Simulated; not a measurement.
# Hf4, PBE: a self-consistent calculation at fixed positions

Program: an electronic-structure code (development build), plane waves with its own PAW datasets. The cell is strained, with displaced atoms. It was generated, and needn't be a real material.

## Input

Lengths are in Å, energies in eV and positions fractional. Keys for the starting density, mixing and convergence are left out.

```yaml
crystal:
  lattice:
    - [4.917866, 2.763879, -0.109143]
    - [-1.616925, 2.725144, -0.042386]
    - [-0.052746, -0.107795, 5.221314]
  atoms:
    - { symbol: Hf, position: [0.166774, 0.494126, 0.249522] }
    - { symbol: Hf, position: [0.666652, 0.985806, 0.270843] }
    - { symbol: Hf, position: [0.301772, 0.979946, 0.735019] }
    - { symbol: Hf, position: [0.821146, 0.51607, 0.744571] }
kpoints:
  mp_grid: { grid: [3, 6, 4], shift: [0.5, 0.5, 0.5] }
magnetization:
  spin_polarized: false
scf:
  occupations: { method: fermi_dirac }
  lower_state_search: "off"
hamiltonian:
  pseudopotentials: { kind: paw }
  xc: pbe
basis:
  ecutwfc: 420
```

## Result

- Free energy: -62885.2692 eV per cell, -15721.3173 eV per atom (its zero depends on the PAW datasets)
- Energy extrapolated to zero smearing: -62885.2130 eV per cell
- Valence electrons: 104
- k-points at the start of the run: 36
- Spin: not polarised

Electrons near each atom are the smooth valence density's integral over a sphere (radii in Å: Hf 1.40). The spheres may overlap, only waves up to 11 Å⁻¹ are summed, and the values aren't ionic charges.

| Atom | Electrons |
|---|---|
| Hf 1 | 23.96 |
| Hf 2 | 23.94 |
| Hf 3 | 23.95 |
| Hf 4 | 23.96 |

Long-wave Fourier components of the smooth valence density, as its integral over the cell times exp(-iG·r), in electrons:

| h k l | d, Å | Re | Im |
|---|---|---|---|
| 1 0 0 | 5.637 | 2.57 | -1.07 |
| 0 0 1 | 5.217 | -5.75 | 0.08 |
| 1 0 -1 | 3.905 | 0.96 | -3.40 |
| 1 0 1 | 3.757 | 2.30 | 1.05 |
| 0 1 0 | 3.167 | -0.13 | 5.01 |
| 2 0 0 | 2.818 | -40.3 | -5.76 |
| 1 -1 0 | 2.790 | -27.5 | -0.82 |
| 0 1 -1 | 2.740 | -0.31 | -0.53 |
| 1 1 0 | 2.733 | -29.7 | -2.74 |
| 0 1 1 | 2.675 | -5.86 | -0.35 |
| 0 0 2 | 2.608 | -61.8 | -0.04 |
| 2 0 -1 | 2.521 | 49.7 | 6.82 |
| 1 -1 1 | 2.465 | 55.6 | 1.67 |
| 1 1 -1 | 2.464 | -50.3 | -5.46 |

This state isn't known to be the ground state.
